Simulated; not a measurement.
# Au2Zr6, HSE06: a self-consistent calculation at fixed positions

Program: an electronic-structure code (development build), plane waves with its own PAW datasets. The cell is strained, with displaced atoms. It was generated, and needn't be a real material.

## Input

Lengths are in Å, energies in eV and positions fractional. Keys for the starting density, mixing and convergence are left out.

```yaml
crystal:
  lattice:
    - [5.336744, 0.123476, 0.059547]
    - [0.123476, 5.427078, -0.133885]
    - [0.059547, -0.133885, 5.399349]
  atoms:
    - { symbol: Au, position: [0.997928, 0.99249, 0.003962] }
    - { symbol: Au, position: [0.49514, 0.490107, 0.503858] }
    - { symbol: Zr, position: [0.253057, 0.004525, 0.507609] }
    - { symbol: Zr, position: [0.497649, 0.747808, 0.002158] }
    - { symbol: Zr, position: [0.752205, 0.997457, 0.500919] }
    - { symbol: Zr, position: [0.514166, 0.245955, 0.005295] }
    - { symbol: Zr, position: [0.002059, 0.509247, 0.746119] }
    - { symbol: Zr, position: [0.987797, 0.501447, 0.253913] }
kpoints:
  mp_grid: { grid: [2, 2, 2], shift: [0, 0, 0] }
magnetization:
  spin_polarized: false
scf:
  occupations: { method: methfessel_paxton, width: 0.0392 }
hamiltonian:
  pseudopotentials: { kind: paw }
  xc: hse06
basis:
  ecutwfc: 420
```

## Result

The hybrid ran on the mesh above. Its free energy and density were then corrected to a 4×4×4 mesh, by adding the change that a PBE run showed between the two meshes.

- Free energy: -51423.0791 eV per cell, -6427.8849 eV per atom (its zero depends on the PAW datasets)
- Valence electrons: 110
- k-points at the start of the run: 8
- Spin: not polarised

Electrons near each atom are the smooth valence density's integral over a sphere (radii in Å: Au 1.40, Zr 1.40). The spheres may overlap, only waves up to 11 Å⁻¹ are summed, and the values aren't ionic charges.

| Atom | Electrons |
|---|---|
| Au 1 | 18.09 |
| Au 2 | 18.09 |
| Zr 3 | 10.20 |
| Zr 4 | 10.18 |
| Zr 5 | 10.22 |
| Zr 6 | 10.18 |
| Zr 7 | 10.20 |
| Zr 8 | 10.19 |

Long-wave Fourier components of the smooth valence density, as its integral over the cell times exp(-iG·r), in electrons:

| h k l | d, Å | Re | Im |
|---|---|---|---|
| 0 1 0 | 5.418 | 0.10 | 0.28 |
| 0 0 1 | 5.393 | -0.43 | 0.05 |
| 1 0 0 | 5.331 | -0.05 | 1.01 |
| 0 1 -1 | 3.922 | 13.8 | 1.92 |
| 1 1 0 | 3.892 | 13.2 | 2.20 |
| 1 0 1 | 3.838 | 13.5 | 0.83 |
| 1 0 -1 | 3.747 | 11.4 | 1.45 |
| 0 1 1 | 3.730 | 12.6 | 1.33 |
| 1 -1 0 | 3.714 | 12.1 | -1.82 |
| 1 1 -1 | 3.184 | 1.72 | -0.38 |
| 1 -1 1 | 3.135 | -0.75 | 0.03 |
| 1 1 1 | 3.128 | 0.72 | -0.46 |
| 1 -1 -1 | 2.989 | -0.50 | 0.04 |
| 0 2 0 | 2.709 | 32.0 | 1.09 |

This state isn't known to be the ground state.
